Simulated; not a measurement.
# NiMn3N, r2SCAN: a self-consistent calculation at fixed positions

Program: an electronic-structure code (development build), plane waves with its own PAW datasets. The cell is strained, with displaced atoms. It was generated, and needn't be a real material.

## Input

Lengths are in Å, energies in eV and positions fractional. Keys for the starting density, mixing and convergence are left out.

```yaml
crystal:
  lattice:
    - [3.799927, -0.03812, 0.052491]
    - [-0.03812, 3.80545, 0.01194]
    - [0.052491, 0.01194, 3.842014]
  atoms:
    - { symbol: Ni, position: [0.99873, 0.00515, 0.994359] }
    - { symbol: Mn, position: [0.010063, 0.496462, 0.499564] }
    - { symbol: Mn, position: [0.506417, 0.005364, 0.501019] }
    - { symbol: Mn, position: [0.499425, 0.497779, 0.999657] }
    - { symbol: "N", position: [0.498899, 0.497793, 0.497819] }
kpoints:
  mp_grid: { grid: [5, 5, 5], shift: [0.0, 0.0, 0.0] }
magnetization:
  spin_polarized: false
scf:
  occupations: { method: tetrahedron }
  lower_state_search: "off"
hamiltonian:
  pseudopotentials: { kind: paw }
  xc: r2scan
basis:
  ecutwfc: 500
```

## Result

- Free energy: -17940.4929 eV per cell, -3588.0986 eV per atom (its zero depends on the PAW datasets)
- Valence electrons: 68
- k-points at the start of the run: 63
- Spin: not polarised

Electrons near each atom are the smooth valence density's integral over a sphere (radii in Å: Ni 1.38, Mn 1.40, N 1.02). The spheres may overlap, only waves up to 11 Å⁻¹ are summed, and the values aren't ionic charges.

| Atom | Electrons |
|---|---|
| Ni 1 | 17.62 |
| Mn 2 | 15.18 |
| Mn 3 | 15.16 |
| Mn 4 | 15.11 |
| N 5 | 5.32 |

Long-wave Fourier components of the smooth valence density, as the integral over the cell of the density times exp(-iG·r), in electrons:

| h k l | d, Å | Re | Im |
|---|---|---|---|
| 0 0 1 | 3.841 | -0.60 | 0.55 |
| 0 1 0 | 3.805 | -0.57 | -1.38 |
| 1 0 0 | 3.798 | -0.57 | -0.23 |
| 1 0 1 | 2.739 | 6.23 | 0.72 |
| 1 -1 0 | 2.716 | 6.24 | 1.30 |
| 0 1 1 | 2.712 | 6.21 | 0.61 |
| 0 1 -1 | 2.694 | 6.17 | -0.53 |
| 1 0 -1 | 2.664 | 6.17 | -0.07 |
| 1 1 0 | 2.661 | 6.18 | 1.05 |
| 1 -1 1 | 2.233 | 33.7 | -0.02 |
| 1 1 1 | 2.212 | 33.4 | -0.78 |
| 1 -1 -1 | 2.202 | 33.3 | -0.72 |
| 1 1 -1 | 2.163 | 32.8 | -1.46 |
| 0 0 2 | 1.920 | 33.5 | 0.75 |

This state isn't known to be the ground state. Spin polarisation was switched off, and a magnetic state may lie much lower.
